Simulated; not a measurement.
# Rh2, PBE: a self-consistent calculation at fixed positions

Program: an electronic-structure code (development build), plane waves with its own PAW datasets. The cell is a known structure type with other elements put in, then strained and with its atoms displaced. It was generated, and needn't be a real material.

## Input

Lengths are in Å, energies in eV and positions fractional. Keys for the starting density, mixing and convergence are left out.

```yaml
crystal:
  lattice:
    - [2.717248, -0.008299, 0.008383]
    - [-1.365806, 2.359929, -0.007193]
    - [0.013274, -0.005488, 4.301267]
  atoms:
    - { symbol: Rh, position: [0.369372, 0.717119, 0.272881] }
    - { symbol: Rh, position: [0.655267, 0.320664, 0.729934] }
kpoints:
  mp_grid: { grid: [8, 8, 4], shift: [0.5, 0.0, 0.5] }
magnetization:
  spin_polarized: false
scf:
  occupations: { method: gaussian, width: 0.0429 }
  lower_state_search: "off"
hamiltonian:
  pseudopotentials: { kind: paw }
  xc: pbe
basis:
  ecutwfc: 420
```

## Result

- Free energy: -12805.3864 eV per cell, -6402.6932 eV per atom (its zero depends on the PAW datasets)
- Energy extrapolated to zero smearing: -12805.3839 eV per cell
- Valence electrons: 34
- k-points at the start of the run: 128
- Spin: not polarised

Electrons near each atom are the smooth valence density's integral over a sphere (radii in Å: Rh 1.40). The spheres may overlap, only waves up to 11 Å⁻¹ are summed, and the values aren't ionic charges.

| Atom | Electrons |
|---|---|
| Rh 1 | 16.51 |
| Rh 2 | 16.51 |

Long-wave Fourier components of the smooth valence density, as its integral over the cell times exp(-iG·r), in electrons:

| h k l | d, Å | Re | Im |
|---|---|---|---|
| 0 0 1 | 4.301 | -3.61 | 0.03 |
| 1 -1 0 | 2.360 | -9.03 | -0.37 |
| 0 1 0 | 2.356 | -5.27 | 0.63 |
| 1 0 0 | 2.348 | -10.3 | 0.80 |
| 0 0 2 | 2.151 | -14.2 | 0.25 |
| 1 -1 1 | 2.075 | 12.7 | 0.41 |
| 0 1 -1 | 2.068 | -12.4 | 1.37 |
| 1 0 1 | 2.064 | -9.55 | 0.83 |
| 0 1 1 | 2.064 | 13.6 | -1.74 |
| 1 -1 -1 | 2.063 | -10.5 | -0.53 |
| 1 0 -1 | 2.057 | 11.9 | -0.81 |
| 1 -1 2 | 1.595 | 2.59 | 0.06 |
| 0 1 -2 | 1.590 | 4.88 | -0.49 |
| 1 0 2 | 1.589 | 7.00 | -0.67 |

This state isn't known to be the ground state.
